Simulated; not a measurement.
# NdZn2Mg, a composed functional: a self-consistent calculation at fixed positions

Program: an electronic-structure code (development build), plane waves with its own PAW datasets. The cell is a known structure type with other elements put in, at an estimated volume. It was generated, and needn't be a real material.

## Input

Lengths are in Å, energies in eV and positions fractional. Keys for the starting density, mixing and convergence are left out.

```yaml
crystal:
  lattice:
    - [0.0, 3.528233, 3.528233]
    - [3.528233, 0.0, 3.528233]
    - [3.528233, 3.528233, 0.0]
  atoms:
    - { symbol: Nd, position: [0.0, 0.0, 0.0], spin: 3.0 }
    - { symbol: Zn, position: [0.25, 0.25, 0.25] }
    - { symbol: Zn, position: [0.75, 0.75, 0.75] }
    - { symbol: Mg, position: [0.5, 0.5, 0.5] }
kpoints:
  mp_grid: { grid: [3, 3, 3], shift: [0, 0, 0] }
magnetization:
  spin_polarized: true
scf:
  occupations: { method: fermi_dirac }
hamiltonian:
  pseudopotentials: { kind: paw }
  xc:
    exchange: pbe
    correlation: pbe
    exx: { coeff: 0.171, omega: 0.317 }
basis:
  ecutwfc: 420
```

## Result

The hybrid ran on the mesh above. Its free energy and density were then corrected to a 5×5×5 mesh, by adding the change that a PBE run showed between the two meshes.

- Free energy: -15896.1156 eV per cell, -3974.0289 eV per atom (its zero depends on the PAW datasets)
- Valence electrons: 48
- Spin: collinear
- Total spin moment of the cell: about 3.3 μB

Electrons near each atom are the smooth valence density's integral over a sphere (radii in Å: Nd 1.40, Zn 1.40, Mg 1.40). The spheres may overlap, only waves up to 11 Å⁻¹ are summed, and the values aren't ionic charges. The spin moments are the program's own, from other spheres that don't overlap.

| Atom | Electrons | Spin moment, μB |
|---|---|---|
| Nd 1 | 11.57 | 3.06 |
| Zn 2 | 11.21 | 0.01 |
| Zn 3 | 11.21 | 0.01 |
| Mg 4 | 8.93 | 0.00 |

Long-wave Fourier components of the smooth valence density, as its integral over the cell times exp(-iG·r), in electrons:

| h k l | d, Å | Re | Im |
|---|---|---|---|
| 0 0 1 | 4.074 | 0.84 | 0.00 |
| 0 1 0 | 4.074 | 0.84 | 0.00 |
| 1 0 0 | 4.074 | 0.84 | 0.00 |
| 1 1 1 | 4.074 | 0.84 | 0.00 |
| 0 1 1 | 3.528 | -2.99 | 0.00 |
| 1 0 1 | 3.528 | -2.99 | 0.00 |
| 1 1 0 | 3.528 | -2.99 | 0.00 |
| 1 2 1 | 2.495 | 26.4 | 0.00 |
| 2 1 1 | 2.495 | 26.4 | 0.00 |
| 0 1 -1 | 2.495 | 26.4 | 0.00 |
| 1 0 -1 | 2.495 | 26.4 | 0.00 |
| 1 1 2 | 2.495 | 26.4 | 0.00 |
| 1 -1 0 | 2.495 | 26.4 | 0.00 |
| 0 1 2 | 2.128 | -2.25 | 0.00 |

This state isn't known to be the ground state. An open f shell has many self-consistent states, and a run often ends in a higher one.
